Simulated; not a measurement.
# Sn6Li6Mg6Pd6, a composed functional: a self-consistent calculation at fixed positions

Program: an electronic-structure code (development build), plane waves with its own PAW datasets. The cell is a slab in vacuum. It was generated, and needn't be a real material.

## Input

Lengths are in Å, energies in eV and positions fractional. Keys for the starting density, mixing and convergence are left out.

```yaml
crystal:
  lattice:
    - [4.471865, 0.0, 0.0]
    - [-0.132022, -4.677116, 0.0]
    - [0.0, 0.0, 31.234898]
  atoms:
    - { symbol: Sn, position: [0.158245, 0.847244, 0.01803] }
    - { symbol: Sn, position: [0.599558, 0.321081, 0.133482] }
    - { symbol: Sn, position: [0.093946, 0.824464, 0.23145] }
    - { symbol: Sn, position: [0.548195, 0.371736, 0.340124] }
    - { symbol: Sn, position: [0.058398, 0.938762, 0.442502] }
    - { symbol: Sn, position: [0.63537, 0.407749, 0.549339] }
    - { symbol: Li, position: [0.122526, 0.369031, 0.079726] }
    - { symbol: Li, position: [0.587973, 0.8906, 0.187292] }
    - { symbol: Li, position: [0.125764, 0.423271, 0.29114] }
    - { symbol: Li, position: [0.618772, 0.920563, 0.396499] }
    - { symbol: Li, position: [0.065686, 0.393182, 0.495568] }
    - { symbol: Li, position: [0.565657, 0.960089, 0.589813] }
    - { symbol: Mg, position: [0.673139, 0.34917, 0.024729] }
    - { symbol: Mg, position: [0.089041, 0.927086, 0.125765] }
    - { symbol: Mg, position: [0.58007, 0.372481, 0.239235] }
    - { symbol: Mg, position: [0.069107, 0.85998, 0.330875] }
    - { symbol: Mg, position: [0.575757, 0.280666, 0.443075] }
    - { symbol: Mg, position: [0.117999, 0.920314, 0.537208] }
    - { symbol: Pd, position: [0.537748, 0.862025, 0.076128], spin: 1.0 }
    - { symbol: Pd, position: [0.196807, 0.406052, 0.178544], spin: 1.0 }
    - { symbol: Pd, position: [0.582, 0.902334, 0.293947], spin: 1.0 }
    - { symbol: Pd, position: [0.192652, 0.480351, 0.403361], spin: 1.0 }
    - { symbol: Pd, position: [0.605543, 0.869618, 0.487489], spin: 1.0 }
    - { symbol: Pd, position: [0.147669, 0.513181, 0.60127], spin: 1.0 }
kpoints:
  mp_grid: { grid: [4, 4, 1], shift: [0.0, 0.0, 0.0] }
magnetization:
  spin_polarized: true
scf:
  occupations: { method: fermi_dirac }
hamiltonian:
  pseudopotentials: { kind: paw }
  xc:
    exchange: { pbe: { weight: 1.0, kappa: 0.581, mu: 0.1603 } }
    correlation: { pbe: { weight: 1.0, beta: 0.0552 } }
basis:
  ecutwfc: 420
```

## Result

- Free energy: -90138.6195 eV per cell, -3755.7758 eV per atom (its zero depends on the PAW datasets)
- Energy extrapolated to zero smearing: -90138.5003 eV per cell
- Valence electrons: 270
- k-points at the start of the run: 10
- Spin: collinear, with every site's spin moment under 0.01 μB

Electrons near each atom are the smooth valence density's integral over a sphere (radii in Å: Sn 1.40, Li 1.40, Mg 1.40, Pd 1.40). The spheres may overlap, only waves up to 11 Å⁻¹ are summed, and the values aren't ionic charges.

| Atom | Electrons |
|---|---|
| Sn 1 | 12.26 |
| Sn 2 | 12.51 |
| Sn 3 | 12.37 |
| Sn 4 | 12.41 |
| Sn 5 | 12.62 |
| Sn 6 | 12.33 |
| Li 7 | 2.86 |
| Li 8 | 2.95 |
| Li 9 | 3.02 |
| Li 10 | 3.05 |
| Li 11 | 2.94 |
| Li 12 | 2.74 |
| Mg 13 | 8.78 |
| Mg 14 | 9.07 |
| Mg 15 | 9.02 |
| Mg 16 | 9.12 |
| Mg 17 | 9.47 |
| Mg 18 | 9.04 |
| Pd 19 | 17.38 |
| Pd 20 | 17.54 |
| Pd 21 | 17.41 |
| Pd 22 | 17.46 |
| Pd 23 | 17.49 |
| Pd 24 | 17.11 |

Long-wave Fourier components of the smooth valence density, as its integral over the cell times exp(-iG·r), in electrons:

| h k l | d, Å | Re | Im |
|---|---|---|---|
| 0 0 1 | 31.235 | -48.4 | -117 |
| 0 0 2 | 15.617 | 39.5 | -29.4 |
| 0 0 3 | 10.412 | -16.8 | -11.8 |
| 0 0 4 | 7.809 | 4.23 | -25.9 |
| 0 0 5 | 6.247 | 8.70 | -8.64 |
| 0 0 6 | 5.206 | -6.23 | 3.29 |
| 0 1 0 | 4.677 | -1.61 | 13.3 |
| 0 1 1 | 4.625 | 13.1 | -9.41 |
| 0 1 -1 | 4.625 | 8.47 | 7.29 |
| 0 1 2 | 4.481 | 8.58 | 19.3 |
| 0 1 -2 | 4.481 | 14.2 | -2.93 |
| 1 0 0 | 4.470 | -19.2 | -19.9 |
| 0 0 7 | 4.462 | 22.5 | -26.5 |
| 1 0 1 | 4.425 | -10.4 | 19.1 |

This state isn't known to be the ground state.
